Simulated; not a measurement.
# EuNi4Sn8, r2SCAN: a self-consistent calculation at fixed positions

Program: an electronic-structure code (development build), plane waves with its own PAW datasets. The cell is a slab in vacuum. It was generated, and needn't be a real material.

## Input

Lengths are in Å, energies in eV and positions fractional. Keys for the starting density, mixing and convergence are left out.

```yaml
crystal:
  lattice:
    - [5.67868, 0.0, 0.0]
    - [2.899531, 6.899677, 0.0]
    - [0.0, 0.0, 22.49595447]
  atoms:
    - { symbol: Eu, position: [0.964828, 0.016912, 0.37784572] }
    - { symbol: Ni, position: [0.204458, 0.98898, 0.53156077] }
    - { symbol: Ni, position: [0.43891, 0.512825, 0.3830751] }
    - { symbol: Ni, position: [0.671182, 0.97191, 0.53971314] }
    - { symbol: Ni, position: [0.919417, 0.501132, 0.38153189] }
    - { symbol: Sn, position: [0.789109, 0.340621, 0.49130962] }
    - { symbol: Sn, position: [0.10992, 0.663309, 0.48451177] }
    - { symbol: Sn, position: [0.591735, 0.65063, 0.57339302] }
    - { symbol: Sn, position: [0.260159, 0.372618, 0.57719423] }
    - { symbol: Sn, position: [0.032533, 0.771822, 0.61997064] }
    - { symbol: Sn, position: [0.88129, 0.225319, 0.62215429] }
    - { symbol: Sn, position: [0.336132, 0.211103, 0.45281702] }
    - { symbol: Sn, position: [0.577387, 0.782797, 0.44815863] }
kpoints:
  mp_grid: { grid: [4, 3, 1], shift: [0.5, 0.0, 0.0] }
magnetization:
  spin_polarized: false
scf:
  occupations: { method: fermi_dirac }
hamiltonian:
  pseudopotentials: { kind: paw }
  xc: r2scan
efield:
  axis: 3
  dipole_correction: true
basis:
  ecutwfc: 500
```

## Result

- Free energy: -80457.0890 eV per cell, -6189.0068 eV per atom (its zero depends on the PAW datasets)
- Energy extrapolated to zero smearing: -80456.8757 eV per cell
- Valence electrons: 201
- k-points at the start of the run: 6
- Spin: not polarised

Electrons near each atom are the smooth valence density's integral over a sphere (radii in Å: Eu 1.40, Ni 1.38, Sn 1.40). The spheres may overlap, only waves up to 11 Å⁻¹ are summed, and the values aren't ionic charges.

| Atom | Electrons |
|---|---|
| Eu 1 | 14.66 |
| Ni 2 | 17.47 |
| Ni 3 | 17.16 |
| Ni 4 | 17.46 |
| Ni 5 | 17.20 |
| Sn 6 | 12.26 |
| Sn 7 | 12.26 |
| Sn 8 | 12.28 |
| Sn 9 | 12.25 |
| Sn 10 | 12.18 |
| Sn 11 | 12.13 |
| Sn 12 | 12.26 |
| Sn 13 | 12.32 |

Long-wave Fourier components of the smooth valence density, as its integral over the cell times exp(-iG·r), in electrons:

| h k l | d, Å | Re | Im |
|---|---|---|---|
| 0 0 1 | 22.496 | -172 | -6.68 |
| 0 0 2 | 11.248 | 101 | 7.24 |
| 0 0 3 | 7.499 | -22.9 | 0.59 |
| 0 1 0 | 6.900 | -5.61 | 5.55 |
| 0 1 1 | 6.596 | 0.49 | 9.57 |
| 0 1 -1 | 6.596 | 1.38 | -20.3 |
| 0 1 2 | 5.881 | 11.7 | -18.6 |
| 0 1 -2 | 5.881 | 9.60 | 28.1 |
| 0 0 4 | 5.624 | -26.8 | -13.8 |
| 1 1 0 | 5.267 | 7.02 | -5.72 |
| 1 0 0 | 5.235 | 13.8 | 3.04 |
| 1 1 1 | 5.129 | -5.04 | 4.90 |
| 1 1 -1 | 5.129 | 2.22 | 6.73 |
| 1 0 1 | 5.099 | -6.56 | 2.29 |

This state isn't known to be the ground state.
